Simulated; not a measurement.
# Th4Se8, PBE: a self-consistent calculation at fixed positions

Program: an electronic-structure code (development build), plane waves with its own PAW datasets. The cell is strained, with displaced atoms. It was generated, and needn't be a real material.

## Input

Lengths are in Å, energies in eV and positions fractional. Keys for the starting density, mixing and convergence are left out.

```yaml
crystal:
  lattice:
    - [8.91145, 0.004721, -0.060828]
    - [0.003963, 7.371347, -0.162999]
    - [-0.029662, -0.094672, 4.449565]
  atoms:
    - { symbol: Th, position: [0.133775, 0.240035, 0.270545] }
    - { symbol: Th, position: [0.872219, 0.767509, 0.804905] }
    - { symbol: Th, position: [0.613828, 0.265905, 0.745321] }
    - { symbol: Th, position: [0.412167, 0.736361, 0.209738] }
    - { symbol: Se, position: [0.073933, 0.883824, 0.248441] }
    - { symbol: Se, position: [0.8979, 0.13585, 0.699889] }
    - { symbol: Se, position: [0.579203, 0.60187, 0.749931] }
    - { symbol: Se, position: [0.428967, 0.377415, 0.263094] }
    - { symbol: Se, position: [0.823511, 0.497876, 0.266127] }
    - { symbol: Se, position: [0.168961, 0.538052, 0.803361] }
    - { symbol: Se, position: [0.323599, 0.019775, 0.742366] }
    - { symbol: Se, position: [0.671196, 0.98891, 0.252549] }
kpoints:
  mp_grid: { grid: [2, 3, 4], shift: [0.0, 0.5, 0.5] }
magnetization:
  spin_polarized: false
scf:
  occupations: { method: fermi_dirac }
  lower_state_search: "off"
hamiltonian:
  pseudopotentials: { kind: paw }
  xc: pbe
basis:
  ecutwfc: 420
```

## Result

- Free energy: -96704.8013 eV per cell, -8058.7334 eV per atom (its zero depends on the PAW datasets)
- Energy extrapolated to zero smearing: -96704.7997 eV per cell
- Valence electrons: 176
- k-points at the start of the run: 12
- Spin: not polarised

Electrons near each atom are the smooth valence density's integral over a sphere (radii in Å: Th 1.40, Se 1.40). The spheres may overlap, only waves up to 11 Å⁻¹ are summed, and the values aren't ionic charges.

| Atom | Electrons |
|---|---|
| Th 1 | 8.53 |
| Th 2 | 8.58 |
| Th 3 | 8.73 |
| Th 4 | 8.62 |
| Se 5 | 15.31 |
| Se 6 | 15.30 |
| Se 7 | 15.58 |
| Se 8 | 15.43 |
| Se 9 | 15.09 |
| Se 10 | 15.06 |
| Se 11 | 15.09 |
| Se 12 | 15.15 |

Long-wave Fourier components of the smooth valence density, as the integral over the cell of the density times exp(-iG·r), in electrons:

| h k l | d, Å | Re | Im |
|---|---|---|---|
| 1 0 0 | 8.911 | -3.60 | 4.19 |
| 0 1 0 | 7.366 | -1.60 | -0.29 |
| 1 1 0 | 5.679 | 13.0 | 1.79 |
| 1 -1 0 | 5.676 | 11.6 | -3.58 |
| 2 0 0 | 4.455 | 0.19 | -0.52 |
| 0 0 1 | 4.446 | 0.14 | -1.37 |
| 1 0 -1 | 4.000 | -4.91 | -4.78 |
| 1 0 1 | 3.957 | 4.00 | -5.75 |
| 0 1 -1 | 3.882 | -6.12 | 10.8 |
| 2 1 0 | 3.813 | 7.59 | 4.19 |
| 2 -1 0 | 3.811 | -15.4 | -0.06 |
| 0 1 1 | 3.736 | -4.25 | 7.34 |
| 0 2 0 | 3.683 | 29.6 | -5.44 |
| 1 1 -1 | 3.575 | -15.3 | 2.09 |

This state isn't known to be the ground state.
